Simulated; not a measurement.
# Sc2ReO6Mg, a composed functional: a self-consistent calculation at fixed positions

Program: an electronic-structure code (development build), plane waves with its own PAW datasets. The cell is a known structure type with other elements put in, at an estimated volume. It was generated, and needn't be a real material.

## Input

Lengths are in Å, energies in eV and positions fractional. Keys for the starting density, mixing and convergence are left out.

```yaml
crystal:
  lattice:
    - [0.0, 3.688521, 3.688521]
    - [3.688521, 0.0, 3.688521]
    - [3.688521, 3.688521, 0.0]
  atoms:
    - { symbol: Sc, position: [0.25, 0.25, 0.25] }
    - { symbol: Sc, position: [0.75, 0.75, 0.75] }
    - { symbol: Re, position: [0.0, 0.0, 0.0] }
    - { symbol: O, position: [0.7575, 0.2425, 0.2425] }
    - { symbol: O, position: [0.2425, 0.7575, 0.2425] }
    - { symbol: O, position: [0.2425, 0.7575, 0.7575] }
    - { symbol: O, position: [0.7575, 0.2425, 0.7575] }
    - { symbol: O, position: [0.2425, 0.2425, 0.7575] }
    - { symbol: O, position: [0.7575, 0.7575, 0.2425] }
    - { symbol: Mg, position: [0.5, 0.5, 0.5] }
kpoints:
  mp_grid: { grid: [3, 3, 3], shift: [0, 0, 0] }
magnetization:
  spin_polarized: false
scf:
  occupations: { method: methfessel_paxton, width: 0.1069 }
hamiltonian:
  pseudopotentials: { kind: paw }
  xc:
    exchange: hjs_pbesol
    correlation: pbesol
    exx: { coeff: 0.242, omega: 0.208 }
basis:
  ecutwfc: 420
```

## Result

The hybrid ran on the mesh above. Its free energy and density were then corrected to a 4×4×4 mesh, by adding the change that a PBEsol run showed between the two meshes.

- Free energy: -20303.0451 eV per cell, -2030.3045 eV per atom (its zero depends on the PAW datasets)
- Valence electrons: 83
- k-points at the start of the run: 4
- Spin: not polarised

Electrons near each atom are the smooth valence density's integral over a sphere (radii in Å: Sc 1.40, Re 1.40, O 0.95, Mg 1.40). The spheres may overlap, only waves up to 11 Å⁻¹ are summed, and the values aren't ionic charges.

| Atom | Electrons |
|---|---|
| Sc 1 | 9.23 |
| Sc 2 | 9.23 |
| Re 3 | 16.66 |
| O 4 | 5.91 |
| O 5 | 5.91 |
| O 6 | 5.91 |
| O 7 | 5.91 |
| O 8 | 5.91 |
| O 9 | 5.91 |
| Mg 10 | 11.19 |

Long-wave Fourier components of the smooth valence density, as its integral over the cell times exp(-iG·r), in electrons:

| h k l | d, Å | Re | Im |
|---|---|---|---|
| 0 0 1 | 4.259 | 3.93 | 0.00 |
| 0 1 0 | 4.259 | 3.93 | 0.00 |
| 1 0 0 | 4.259 | 3.93 | 0.00 |
| 1 1 1 | 4.259 | 3.93 | 0.00 |
| 0 1 1 | 3.688 | 13.1 | 0.00 |
| 1 0 1 | 3.688 | 13.1 | 0.00 |
| 1 1 0 | 3.688 | 13.1 | 0.00 |
| 0 1 -1 | 2.608 | 16.5 | 0.00 |
| 1 0 -1 | 2.608 | 16.5 | 0.00 |
| 1 1 2 | 2.608 | 16.5 | 0.00 |
| 1 2 1 | 2.608 | 16.5 | 0.00 |
| 1 -1 0 | 2.608 | 16.5 | 0.00 |
| 2 1 1 | 2.608 | 16.5 | 0.00 |
| 0 1 2 | 2.224 | -0.95 | 0.00 |

This state isn't known to be the ground state.
